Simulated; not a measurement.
# Cu4P8Ho4, PBE: a self-consistent calculation at fixed positions

Program: an electronic-structure code (development build), plane waves with its own PAW datasets. The cell is strained, with displaced atoms. It was generated, and needn't be a real material.

## Input

Lengths are in Å, energies in eV and positions fractional. Keys for the starting density, mixing and convergence are left out.

```yaml
crystal:
  lattice:
    - [5.103317, 5.096884, 0.028693]
    - [2.569824, -2.566498, 0.014623]
    - [2.498669, 2.548945, -9.431623]
  atoms:
    - { symbol: Cu, position: [0.361487, 0.256402, 0.508419] }
    - { symbol: Cu, position: [0.857002, 0.268113, 0.496883] }
    - { symbol: Cu, position: [0.154904, 0.761462, 0.498106] }
    - { symbol: Cu, position: [0.607894, 0.78035, 0.497685] }
    - { symbol: P, position: [0.121235, 0.271217, 0.0031] }
    - { symbol: P, position: [0.626369, 0.263754, 0.011989] }
    - { symbol: P, position: [0.39554, 0.727129, 0.991694] }
    - { symbol: P, position: [0.87556, 0.757104, 0.001253] }
    - { symbol: Ho, position: [0.247803, 0.758776, 0.766673] }
    - { symbol: Ho, position: [0.731947, 0.730903, 0.757566] }
    - { symbol: Ho, position: [0.238121, 0.293372, 0.245226] }
    - { symbol: Ho, position: [0.763534, 0.299085, 0.236657] }
    - { symbol: P, position: [0.456088, 0.71349, 0.338353] }
    - { symbol: P, position: [0.929254, 0.69527, 0.355201] }
    - { symbol: P, position: [0.053694, 0.232032, 0.670017] }
    - { symbol: P, position: [0.524664, 0.277516, 0.649869] }
kpoints:
  mp_grid: { grid: [3, 5, 2], shift: [0.0, 0.5, 0.0] }
magnetization:
  spin_polarized: false
scf:
  occupations: { method: fermi_dirac }
  lower_state_search: "off"
hamiltonian:
  pseudopotentials: { kind: paw }
  xc: pbe
basis:
  ecutwfc: 420
```

## Result

- Free energy: -77824.3224 eV per cell, -4864.0201 eV per atom (its zero depends on the PAW datasets)
- Energy extrapolated to zero smearing: -77823.1239 eV per cell
- Valence electrons: 200
- k-points at the start of the run: 16
- Spin: not polarised

Electrons near each atom are the smooth valence density's integral over a sphere (radii in Å: Cu 1.40, P 1.39, Ho 1.40). The spheres may overlap, only waves up to 11 Å⁻¹ are summed, and the values aren't ionic charges.

| Atom | Electrons |
|---|---|
| Cu 1 | 19.38 |
| Cu 2 | 19.15 |
| Cu 3 | 19.07 |
| Cu 4 | 19.31 |
| P 5 | 4.54 |
| P 6 | 4.55 |
| P 7 | 4.56 |
| P 8 | 4.55 |
| Ho 9 | 19.27 |
| Ho 10 | 19.11 |
| Ho 11 | 19.17 |
| Ho 12 | 19.31 |
| P 13 | 5.03 |
| P 14 | 5.24 |
| P 15 | 4.86 |
| P 16 | 5.13 |

Long-wave Fourier components of the smooth valence density, as its integral over the cell times exp(-iG·r), in electrons:

| h k l | d, Å | Re | Im |
|---|---|---|---|
| 0 0 1 | 9.445 | -60.3 | 0.05 |
| 1 0 0 | 6.756 | -3.78 | -3.01 |
| 1 0 1 | 6.720 | 6.87 | -1.70 |
| 1 0 -1 | 4.762 | 2.04 | 7.95 |
| 1 0 2 | 4.725 | -3.70 | -0.69 |
| 0 0 2 | 4.723 | 7.28 | 0.99 |
| 0 1 0 | 3.632 | -10.6 | 0.79 |
| 2 0 1 | 3.606 | 8.41 | -1.01 |
| 0 1 -1 | 3.399 | 47.3 | -7.72 |
| 0 1 1 | 3.381 | -51.1 | 9.19 |
| 2 0 0 | 3.378 | -58.2 | -1.80 |
| 2 0 2 | 3.360 | 43.7 | 2.66 |
| 1 0 -2 | 3.358 | -5.73 | -3.37 |
| 1 0 3 | 3.336 | 6.94 | 3.17 |

This state isn't known to be the ground state.
